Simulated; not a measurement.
# Ga16Ti8Er4, a composed functional: a self-consistent calculation at fixed positions

Program: an electronic-structure code (development build), plane waves with its own PAW datasets. The cell is strained, with displaced atoms. It was generated, and needn't be a real material.

## Input

Lengths are in Å, energies in eV and positions fractional. Keys for the starting density, mixing and convergence are left out.

```yaml
crystal:
  lattice:
    - [-3.384698, -3.241367, 8.020587]
    - [6.720146, -6.581962, 5.286382]
    - [3.359124, 3.338698, 2.702853]
  atoms:
    - { symbol: Ga, position: [0.350866, 0.99711, 0.963804] }
    - { symbol: Ga, position: [0.349029, 0.502013, 0.952229] }
    - { symbol: Ga, position: [0.848587, 0.000364, 0.457206] }
    - { symbol: Ga, position: [0.857503, 0.498259, 0.455041] }
    - { symbol: Ga, position: [0.14786, 0.204605, 0.149313] }
    - { symbol: Ga, position: [0.152629, 0.695304, 0.141783] }
    - { symbol: Ga, position: [0.650414, 0.196353, 0.654974] }
    - { symbol: Ga, position: [0.650419, 0.70105, 0.64874] }
    - { symbol: Ga, position: [0.144146, 0.003583, 0.534214] }
    - { symbol: Ga, position: [0.150542, 0.496325, 0.549894] }
    - { symbol: Ga, position: [0.657017, 0.006311, 0.039681] }
    - { symbol: Ga, position: [0.648978, 0.503998, 0.061964] }
    - { symbol: Ga, position: [0.346146, 0.300609, 0.36178] }
    - { symbol: Ga, position: [0.352295, 0.802861, 0.35711] }
    - { symbol: Ga, position: [0.858223, 0.295379, 0.867017] }
    - { symbol: Ga, position: [0.851387, 0.800453, 0.841831] }
    - { symbol: Ti, position: [0.126297, 0.248234, 0.623354] }
    - { symbol: Ti, position: [0.124786, 0.745354, 0.64293] }
    - { symbol: Ti, position: [0.625434, 0.249841, 0.131071] }
    - { symbol: Ti, position: [0.628832, 0.744719, 0.125284] }
    - { symbol: Ti, position: [0.376421, 0.247285, 0.878136] }
    - { symbol: Ti, position: [0.375097, 0.750156, 0.872601] }
    - { symbol: Ti, position: [0.870376, 0.251443, 0.377112] }
    - { symbol: Ti, position: [0.863979, 0.748374, 0.367903] }
    - { symbol: Er, position: [0.002656, 0.001702, 0.001314] }
    - { symbol: Er, position: [0.995751, 0.506597, 0.997658] }
    - { symbol: Er, position: [0.496454, 0.004116, 0.492716] }
    - { symbol: Er, position: [0.494014, 0.499453, 0.497689] }
kpoints:
  mp_grid: { grid: [2, 2, 4], shift: [0.5, 0.0, 0.0] }
magnetization:
  spin_polarized: false
scf:
  occupations: { method: fermi_dirac }
  lower_state_search: "off"
hamiltonian:
  pseudopotentials: { kind: paw }
  xc:
    exchange: { pbe: { weight: 1.0, kappa: 0.67, mu: 0.27 } }
    correlation: pbe
basis:
  ecutwfc: 420
```

## Result

- Free energy: -129518.3729 eV per cell, -4625.6562 eV per atom (its zero depends on the PAW datasets)
- Energy extrapolated to zero smearing: -129516.9936 eV per cell
- Valence electrons: 392
- k-points at the start of the run: 8
- Spin: not polarised

Electrons near each atom are the smooth valence density's integral over a sphere (radii in Å: Ga 1.40, Ti 1.40, Er 1.40). The spheres may overlap, only waves up to 11 Å⁻¹ are summed, and the values aren't ionic charges.

| Atom | Electrons |
|---|---|
| Ga 1 | 12.26 |
| Ga 2 | 12.30 |
| Ga 3 | 12.29 |
| Ga 4 | 12.30 |
| Ga 5 | 12.30 |
| Ga 6 | 12.28 |
| Ga 7 | 12.32 |
| Ga 8 | 12.29 |
| Ga 9 | 12.28 |
| Ga 10 | 12.30 |
| Ga 11 | 12.28 |
| Ga 12 | 12.28 |
| Ga 13 | 12.31 |
| Ga 14 | 12.27 |
| Ga 15 | 12.26 |
| Ga 16 | 12.32 |
| Ti 17 | 11.03 |
| Ti 18 | 10.99 |
| Ti 19 | 10.99 |
| Ti 20 | 11.02 |
| Ti 21 | 11.00 |
| Ti 22 | 11.00 |
| Ti 23 | 11.02 |
| Ti 24 | 11.00 |
| Er 25 | 20.10 |
| Er 26 | 20.12 |
| Er 27 | 20.09 |
| Er 28 | 20.08 |

Long-wave Fourier components of the smooth valence density, as its integral over the cell times exp(-iG·r), in electrons:

| h k l | d, Å | Re | Im |
|---|---|---|---|
| 0 1 0 | 9.448 | -0.38 | -0.79 |
| 1 0 0 | 8.407 | 1.10 | -0.32 |
| 1 1 0 | 8.264 | -1.51 | 0.75 |
| 1 -1 0 | 5.266 | 0.36 | 1.92 |
| 0 1 1 | 5.246 | -2.34 | 2.29 |
| 0 0 1 | 5.232 | 0.57 | -1.38 |
| 1 2 0 | 5.161 | 2.73 | -1.72 |
| 0 2 0 | 4.724 | 12.4 | -5.99 |
| 1 0 -1 | 4.723 | 13.9 | -1.14 |
| 1 1 1 | 4.682 | -2.14 | -0.21 |
| 2 1 0 | 4.643 | -1.83 | -2.68 |
| 1 -1 -1 | 4.251 | -0.74 | -0.51 |
| 1 0 1 | 4.206 | 19.4 | 3.29 |
| 2 0 0 | 4.203 | 16.5 | 2.98 |

This state isn't known to be the ground state.
